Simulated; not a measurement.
# O2Cu2Na2, PBE: a self-consistent calculation at fixed positions

Program: an electronic-structure code (development build), plane waves with its own PAW datasets. The cell is a known structure type with other elements put in, then strained and with its atoms displaced. It was generated, and needn't be a real material.

## Input

Lengths are in Å, energies in eV and positions fractional. Keys for the starting density, mixing and convergence are left out.

```yaml
crystal:
  lattice:
    - [5.184248, 0.005233, -0.018864]
    - [2.587583, -4.513192, -0.016639]
    - [0.016264, -0.007161, -4.460482]
  atoms:
    - { symbol: O, position: [0.874085, 0.248074, 0.752446] }
    - { symbol: O, position: [0.12935, 0.736531, 0.237524] }
    - { symbol: Cu, position: [0.003568, 0.994645, 0.000623] }
    - { symbol: Cu, position: [0.999855, 0.998694, 0.509932] }
    - { symbol: Na, position: [0.338318, 0.331951, 0.750627] }
    - { symbol: Na, position: [0.679216, 0.651913, 0.257275] }
kpoints:
  mp_grid: { grid: [4, 4, 4], shift: [0.0, 0.5, 0.0] }
magnetization:
  spin_polarized: false
scf:
  occupations: { method: fermi_dirac }
  lower_state_search: "off"
hamiltonian:
  pseudopotentials: { kind: paw }
  xc: pbe
basis:
  ecutwfc: 420
```

## Result

- Free energy: -17355.1321 eV per cell, -2892.5220 eV per atom (its zero depends on the PAW datasets)
- Energy extrapolated to zero smearing: -17355.1136 eV per cell
- Valence electrons: 68
- k-points at the start of the run: 32
- Spin: not polarised

Electrons near each atom are the smooth valence density's integral over a sphere (radii in Å: O 0.95, Cu 1.40, Na 1.40). The spheres may overlap, only waves up to 11 Å⁻¹ are summed, and the values aren't ionic charges.

| Atom | Electrons |
|---|---|
| O 1 | 6.08 |
| O 2 | 5.96 |
| Cu 3 | 21.15 |
| Cu 4 | 20.73 |
| Na 5 | 8.17 |
| Na 6 | 8.17 |

Long-wave Fourier components of the smooth valence density, as the integral over the cell of the density times exp(-iG·r), in electrons:

| h k l | d, Å | Re | Im |
|---|---|---|---|
| 0 1 0 | 4.516 | 24.7 | 0.28 |
| 1 0 0 | 4.500 | 33.6 | -0.05 |
| 1 1 0 | 4.492 | 33.5 | 0.66 |
| 0 0 1 | 4.460 | 0.22 | 0.98 |
| 0 1 1 | 3.179 | 20.9 | 2.30 |
| 1 1 1 | 3.178 | -4.73 | 1.73 |
| 1 0 1 | 3.175 | 5.64 | -0.58 |
| 0 1 -1 | 3.168 | -20.5 | -1.51 |
| 1 0 -1 | 3.160 | -4.77 | -1.15 |
| 1 1 -1 | 3.153 | 5.63 | -0.63 |
| 1 -1 0 | 2.606 | 33.4 | -1.81 |
| 1 2 0 | 2.601 | 33.4 | 0.89 |
| 2 1 0 | 2.592 | 47.2 | -0.54 |
| 0 2 0 | 2.258 | 12.9 | -0.14 |

This state isn't known to be the ground state.
